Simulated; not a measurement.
# Ir3ScSi, PBEsol with spin-orbit coupling: a self-consistent calculation at fixed positions

Program: an electronic-structure code (development build), plane waves with its own PAW datasets. The cell is a known structure type with other elements put in, at an estimated volume. It was generated, and needn't be a real material.

## Input

Lengths are in Å, energies in eV and positions fractional. Keys for the starting density, mixing and convergence are left out.

```yaml
crystal:
  lattice:
    - [4.160035, 0.0, 0.0]
    - [0.0, 4.160035, 0.0]
    - [0.0, 0.0, 4.160035]
  atoms:
    - { symbol: Ir, position: [0.0, 0.5, 0.5] }
    - { symbol: Ir, position: [0.5, 0.0, 0.5] }
    - { symbol: Ir, position: [0.5, 0.5, 0.0] }
    - { symbol: Sc, position: [0.0, 0.0, 0.0] }
    - { symbol: Si, position: [0.5, 0.5, 0.5] }
kpoints:
  mp_grid: { grid: [4, 4, 4], shift: [0.0, 0.0, 0.0] }
magnetization:
  noncollinear: true
  spin_orbit: true
scf:
  occupations: { method: fermi_dirac }
hamiltonian:
  pseudopotentials: { kind: paw_fr }
  xc: pbesol
basis:
  ecutwfc: 420
```

## Result

- Free energy: -38222.3906 eV per cell, -7644.4781 eV per atom (its zero depends on the PAW datasets)
- Energy extrapolated to zero smearing: -38222.3645 eV per cell
- Valence electrons: 66
- k-points at the start of the run: 10
- Spin: spinor wavefunctions, with every site's spin moment under 0.01 μB

Electrons near each atom are the smooth valence density's integral over a sphere (radii in Å: Ir 1.40, Sc 1.40, Si 1.40). The spheres may overlap, only waves up to 11 Å⁻¹ are summed, and the values aren't ionic charges.

| Atom | Electrons |
|---|---|
| Ir 1 | 16.53 |
| Ir 2 | 16.53 |
| Ir 3 | 16.53 |
| Sc 4 | 9.59 |
| Si 5 | 7.36 |

Long-wave Fourier components of the smooth valence density, as its integral over the cell times exp(-iG·r), in electrons:

| h k l | d, Å | Re | Im |
|---|---|---|---|
| 0 0 1 | 4.160 | -6.90 | 0.00 |
| 0 1 0 | 4.160 | -6.90 | 0.00 |
| 1 0 0 | 4.160 | -6.90 | 0.00 |
| 0 1 1 | 2.942 | -2.55 | 0.00 |
| 0 1 -1 | 2.942 | -2.55 | 0.00 |
| 1 0 1 | 2.942 | -2.55 | 0.00 |
| 1 0 -1 | 2.942 | -2.55 | 0.00 |
| 1 1 0 | 2.942 | -2.55 | 0.00 |
| 1 -1 0 | 2.942 | -2.55 | 0.00 |
| 1 1 1 | 2.402 | 27.4 | 0.00 |
| 1 1 -1 | 2.402 | 27.4 | 0.00 |
| 1 -1 1 | 2.402 | 27.4 | 0.00 |
| 1 -1 -1 | 2.402 | 27.4 | 0.00 |
| 0 0 2 | 2.080 | 22.7 | 0.00 |

This state isn't known to be the ground state.
